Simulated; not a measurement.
# W2, PBE with spin-orbit coupling: a self-consistent calculation at fixed positions

Program: an electronic-structure code (development build), plane waves with its own PAW datasets. The cell is a known structure type with other elements put in, at an estimated volume. It was generated, and needn't be a real material.

## Input

Lengths are in Å, energies in eV and positions fractional. Keys for the starting density, mixing and convergence are left out.

```yaml
crystal:
  lattice:
    - [3.420315, 0.604733, 2.3413]
    - [0.855356, 2.418138, 0.0]
    - [1.709603, -0.604733, -2.3413]
  atoms:
    - { symbol: W, position: [0.0, 0.0, 0.0], spin: 1, spin_axis: [0.57729, -0.2042, -0.79059] }
    - { symbol: W, position: [0.5, 0.0, 0.5], spin: 1, spin_axis: [0.57729, -0.2042, -0.79059] }
kpoints:
  mp_grid: { grid: [5, 8, 6], shift: [0.5, 0.5, 0.5] }
magnetization:
  noncollinear: true
  spin_orbit: true
scf:
  occupations: { method: cold, width: 0.0771 }
hamiltonian:
  pseudopotentials: { kind: paw_fr }
  xc: pbe
basis:
  ecutwfc: 420
```

## Result

- Free energy: -20817.3205 eV per cell, -10408.6603 eV per atom (its zero depends on the PAW datasets)
- Energy extrapolated to zero smearing: -20817.3202 eV per cell
- Valence electrons: 28
- k-points at the start of the run: 120
- Spin: spinor wavefunctions, with every site's spin moment under 0.01 μB

Electrons near each atom are the smooth valence density's integral over a sphere (radii in Å: W 1.40). The spheres may overlap, only waves up to 11 Å⁻¹ are summed, and the values aren't ionic charges.

| Atom | Electrons |
|---|---|
| W 1 | 13.13 |
| W 2 | 13.13 |

Long-wave Fourier components of the smooth valence density, as its integral over the cell times exp(-iG·r), in electrons:

| h k l | d, Å | Re | Im |
|---|---|---|---|
| 0 1 0 | 2.341 | 10.4 | 0.00 |
| 1 0 -1 | 2.341 | 10.4 | 0.00 |
| 1 0 1 | 2.341 | 10.4 | 0.00 |
| 2 1 0 | 1.912 | 6.91 | 0.00 |
| 1 1 -1 | 1.912 | 7.00 | 0.00 |
| 1 1 1 | 1.912 | 7.00 | 0.00 |
| 2 0 0 | 1.912 | 6.99 | 0.00 |
| 1 -1 1 | 1.481 | 3.54 | 0.00 |
| 0 0 2 | 1.481 | 3.54 | 0.00 |
| 1 -1 -1 | 1.481 | 3.54 | 0.00 |
| 2 2 0 | 1.252 | 1.64 | 0.00 |
| 3 1 -1 | 1.252 | 1.63 | 0.00 |
| 3 1 1 | 1.252 | 1.63 | 0.00 |
| 0 1 -2 | 1.251 | 1.45 | 0.00 |

This state isn't known to be the ground state.
